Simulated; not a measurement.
# HgC4F6Cu4Bi2O4, a composed functional +U: a self-consistent calculation at fixed positions

Program: an electronic-structure code (development build), plane waves with its own PAW datasets. The cell is a stack of two films. It was generated, and needn't be a real material.

## Input

Lengths are in Å, energies in eV and positions fractional. Keys for the starting density, mixing and convergence are left out.

```yaml
crystal:
  lattice:
    - [5.974304, -0.015693, -0.20118]
    - [2.249493, -5.50047, -0.339379]
    - [-0.335585, 0.457328, 10.010239]
  atoms:
    - { symbol: Hg, position: [0.499229, 0.040869, 0.230771] }
    - { symbol: C, position: [0.566615, 0.274042, 0.332969] }
    - { symbol: C, position: [0.428526, 0.763108, 0.144804] }
    - { symbol: F, position: [0.372412, 0.419356, 0.412785] }
    - { symbol: F, position: [0.634839, 0.640166, 0.047446] }
    - { symbol: C, position: [0.74757, 0.354213, 0.315931] }
    - { symbol: C, position: [0.264501, 0.687005, 0.143821] }
    - { symbol: F, position: [0.789895, 0.519935, 0.377931] }
    - { symbol: F, position: [0.213871, 0.525517, 0.079322] }
    - { symbol: F, position: [0.962248, 0.262217, 0.254055] }
    - { symbol: F, position: [0.052743, 0.808809, 0.218147] }
    - { symbol: Cu, position: [0.483101, 0.907374, 0.582091], spin: 1.0 }
    - { symbol: Cu, position: [0.990756, 0.920938, 0.571387], spin: -1.0 }
    - { symbol: Bi, position: [0.48853, 0.396228, 0.738627] }
    - { symbol: Bi, position: [0.116739, 0.087513, 0.875713] }
    - { symbol: O, position: [0.500696, 0.764665, 0.741408] }
    - { symbol: O, position: [0.203129, 0.54857, 0.594988] }
    - { symbol: O, position: [0.103529, 0.731795, 0.876761] }
    - { symbol: O, position: [0.796933, 0.258908, 0.567673] }
    - { symbol: Cu, position: [0.792633, 0.750822, 0.810294], spin: 1.0 }
    - { symbol: Cu, position: [0.995634, 0.400121, 0.578633], spin: -1.0 }
kpoints:
  mp_grid: { grid: [3, 4, 2], shift: [0.5, 0.0, 0.5] }
magnetization:
  spin_polarized: true
scf:
  occupations: { method: cold, width: 0.0233 }
hamiltonian:
  pseudopotentials: { kind: paw }
  xc: { exchange: rpw86, correlation: lda }
  hubbard:
    projectors: all-electron-ortho-atomic
    sites: [{ species: Cu, l: d, u_eff: 2.82 }]
basis:
  ecutwfc: 420
```

## Result

- Free energy: -74180.2082 eV per cell, -3532.3909 eV per atom (its zero depends on the PAW datasets)
- Energy extrapolated to zero smearing: -74180.2084 eV per cell
- Valence electrons: 208
- k-points at the start of the run: 12
- Spin: collinear

Electrons near each atom are the smooth valence density's integral over a sphere (radii in Å: Hg 1.40, C 1.06, F 0.96, Cu 1.40, Bi 1.40, O 0.95). The spheres may overlap, only waves up to 11 Å⁻¹ are summed, and the values aren't ionic charges. The spin moments are the program's own, from other spheres that don't overlap.

| Atom | Electrons | Spin moment, μB |
|---|---|---|
| Hg 1 | 19.23 | 0.00 |
| C 2 | 4.95 | 0.00 |
| C 3 | 4.73 | 0.00 |
| F 4 | 6.81 | 0.00 |
| F 5 | 6.70 | 0.00 |
| C 6 | 5.89 | 0.00 |
| C 7 | 5.91 | 0.00 |
| F 8 | 7.06 | 0.00 |
| F 9 | 7.00 | 0.00 |
| F 10 | 6.87 | 0.00 |
| F 11 | 6.80 | 0.00 |
| Cu 12 | 18.44 | -0.01 |
| Cu 13 | 18.49 | -0.02 |
| Bi 14 | 12.68 | 0.00 |
| Bi 15 | 12.71 | -0.05 |
| O 16 | 5.72 | -0.01 |
| O 17 | 5.72 | -0.01 |
| O 18 | 5.62 | -0.04 |
| O 19 | 5.74 | -0.05 |
| Cu 20 | 18.98 | -0.02 |
| Cu 21 | 19.67 | -0.04 |

Long-wave Fourier components of the smooth valence density, as its integral over the cell times exp(-iG·r), in electrons:

| h k l | d, Å | Re | Im |
|---|---|---|---|
| 0 0 1 | 9.960 | -33.0 | 23.8 |
| 1 0 0 | 5.522 | 4.39 | 3.58 |
| 0 1 0 | 5.477 | 3.11 | 18.2 |
| 0 1 -1 | 5.000 | 20.8 | 19.4 |
| 0 0 2 | 4.980 | -16.1 | -29.0 |
| 1 1 0 | 4.930 | -14.0 | -6.32 |
| 1 0 -1 | 4.885 | -2.38 | -24.4 |
| 1 0 1 | 4.776 | -13.7 | 8.02 |
| 1 1 -1 | 4.621 | -2.38 | 5.76 |
| 0 1 1 | 4.620 | -19.4 | 16.4 |
| 1 1 1 | 4.240 | 5.27 | 0.09 |
| 0 1 -2 | 3.869 | -17.1 | 6.26 |
| 1 0 -2 | 3.748 | 38.4 | -13.7 |
| 1 1 -2 | 3.709 | 11.1 | -11.8 |

This state isn't known to be the ground state.
